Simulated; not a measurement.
# Ir3YGa2, LDA: a self-consistent calculation at fixed positions

Program: an electronic-structure code (development build), plane waves with its own PAW datasets. The cell is a known structure type with other elements put in, then strained and with its atoms displaced. It was generated, and needn't be a real material.

## Input

Lengths are in Å, energies in eV and positions fractional. Keys for the starting density, mixing and convergence are left out.

```yaml
crystal:
  lattice:
    - [5.453983, 0.01782, 0.024177]
    - [-2.711558, 4.690933, -0.007788]
    - [0.016899, 0.003471, 3.82285]
  atoms:
    - { symbol: Ir, position: [0.470634, 0.974651, 0.432688] }
    - { symbol: Ir, position: [0.516626, 0.543706, 0.499556] }
    - { symbol: Ir, position: [0.924462, 0.452454, 0.495599] }
    - { symbol: "Y", position: [0.02354, 0.034971, 0.039914] }
    - { symbol: Ga, position: [0.413754, 0.696004, 0.940425] }
    - { symbol: Ga, position: [0.638116, 0.325335, 0.91896] }
kpoints:
  mp_grid: { grid: [4, 4, 5], shift: [0.0, 0.5, 0.5] }
magnetization:
  spin_polarized: false
scf:
  occupations: { method: fermi_dirac, width: 0.02 }
  lower_state_search: "off"
hamiltonian:
  pseudopotentials: { kind: paw }
  xc: lda
basis:
  ecutwfc: 420
```

## Result

- Free energy: -46149.9377 eV per cell, -7691.6563 eV per atom (its zero depends on the PAW datasets)
- Energy extrapolated to zero smearing: -46149.9356 eV per cell
- Valence electrons: 88
- k-points at the start of the run: 40
- Spin: not polarised

Electrons near each atom are the smooth valence density's integral over a sphere (radii in Å: Ir 1.40, Y 1.40, Ga 1.40). The spheres may overlap, only waves up to 11 Å⁻¹ are summed, and the values aren't ionic charges.

| Atom | Electrons |
|---|---|
| Ir 1 | 16.42 |
| Ir 2 | 16.67 |
| Ir 3 | 16.36 |
| Y 4 | 8.84 |
| Ga 5 | 13.45 |
| Ga 6 | 13.38 |

Long-wave Fourier components of the smooth valence density, as its integral over the cell times exp(-iG·r), in electrons:

| h k l | d, Å | Re | Im |
|---|---|---|---|
| 1 0 0 | 4.731 | -23.6 | 6.69 |
| 1 -1 0 | 4.704 | -12.2 | 0.76 |
| 0 1 0 | 4.700 | -13.7 | 0.72 |
| 0 0 1 | 3.823 | -10.4 | 1.74 |
| 1 0 1 | 2.986 | -0.01 | -6.24 |
| 1 -1 1 | 2.977 | 9.98 | 2.25 |
| 0 1 1 | 2.968 | 9.61 | -9.60 |
| 0 1 -1 | 2.963 | 7.36 | 6.83 |
| 1 0 -1 | 2.961 | 4.94 | 0.25 |
| 1 -1 -1 | 2.957 | 8.35 | 0.93 |
| 2 -1 0 | 2.727 | 11.2 | -8.39 |
| 1 1 0 | 2.724 | 12.8 | -18.0 |
| 1 -2 0 | 2.709 | 13.3 | -2.95 |
| 2 0 0 | 2.365 | 24.6 | 5.44 |

This state isn't known to be the ground state.
